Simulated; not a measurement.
# I2Na4O, PBE: a self-consistent calculation at fixed positions

Program: an electronic-structure code (development build), plane waves with its own PAW datasets. The cell is disordered. It was generated, and needn't be a real material.

## Input

Lengths are in Å, energies in eV and positions fractional. Keys for the starting density, mixing and convergence are left out.

```yaml
crystal:
  lattice:
    - [5.36557, -1.591516, 0.765926]
    - [0.09713, 5.258759, 0.137965]
    - [-1.442113, 0.374073, 6.165511]
  atoms:
    - { symbol: I, position: [0.051328, 0.855103, 0.044057] }
    - { symbol: I, position: [0.338268, 0.269296, 0.311063] }
    - { symbol: Na, position: [0.152998, 0.686321, 0.505079] }
    - { symbol: Na, position: [0.823485, 0.280559, 0.15741] }
    - { symbol: Na, position: [0.395377, 0.275343, 0.788941] }
    - { symbol: Na, position: [0.727206, 0.92274, 0.641148] }
    - { symbol: O, position: [0.392067, 0.716902, 0.935256] }
kpoints:
  mp_grid: { grid: [4, 4, 3], shift: [0.0, 0.5, 0.5] }
magnetization:
  spin_polarized: false
scf:
  occupations: { method: fermi_dirac }
  lower_state_search: "off"
hamiltonian:
  pseudopotentials: { kind: paw }
  xc: pbe
basis:
  ecutwfc: 420
```

## Result

- Free energy: -21538.7976 eV per cell, -3076.9711 eV per atom (its zero depends on the PAW datasets)
- Energy extrapolated to zero smearing: -21538.7519 eV per cell
- Valence electrons: 76
- k-points at the start of the run: 24
- Spin: not polarised

Electrons near each atom are the smooth valence density's integral over a sphere (radii in Å: I 1.40, Na 1.40, O 0.95). The spheres may overlap, only waves up to 11 Å⁻¹ are summed, and the values aren't ionic charges.

| Atom | Electrons |
|---|---|
| I 1 | 15.16 |
| I 2 | 15.18 |
| Na 3 | 8.26 |
| Na 4 | 8.31 |
| Na 5 | 8.27 |
| Na 6 | 8.22 |
| O 7 | 5.41 |

Long-wave Fourier components of the smooth valence density, as the integral over the cell of the density times exp(-iG·r), in electrons:

| h k l | d, Å | Re | Im |
|---|---|---|---|
| 0 0 1 | 6.301 | 7.39 | -7.93 |
| 1 0 0 | 5.435 | 2.12 | -16.6 |
| 0 1 0 | 5.072 | 6.78 | -1.70 |
| 1 0 -1 | 4.295 | 12.7 | 9.20 |
| 1 -1 0 | 4.293 | 7.19 | -10.4 |
| 0 1 1 | 4.064 | -8.11 | 8.25 |
| 1 0 1 | 3.956 | 1.88 | -6.59 |
| 0 1 -1 | 3.847 | 17.0 | 0.29 |
| 1 -1 -1 | 3.751 | 9.01 | -7.97 |
| 1 -1 1 | 3.374 | -7.15 | -6.23 |
| 1 1 0 | 3.311 | 5.99 | 23.2 |
| 0 0 2 | 3.150 | 1.22 | -4.79 |
| 1 1 -1 | 2.948 | 19.8 | -5.33 |
| 1 1 1 | 2.915 | 9.91 | -13.4 |

This state isn't known to be the ground state.
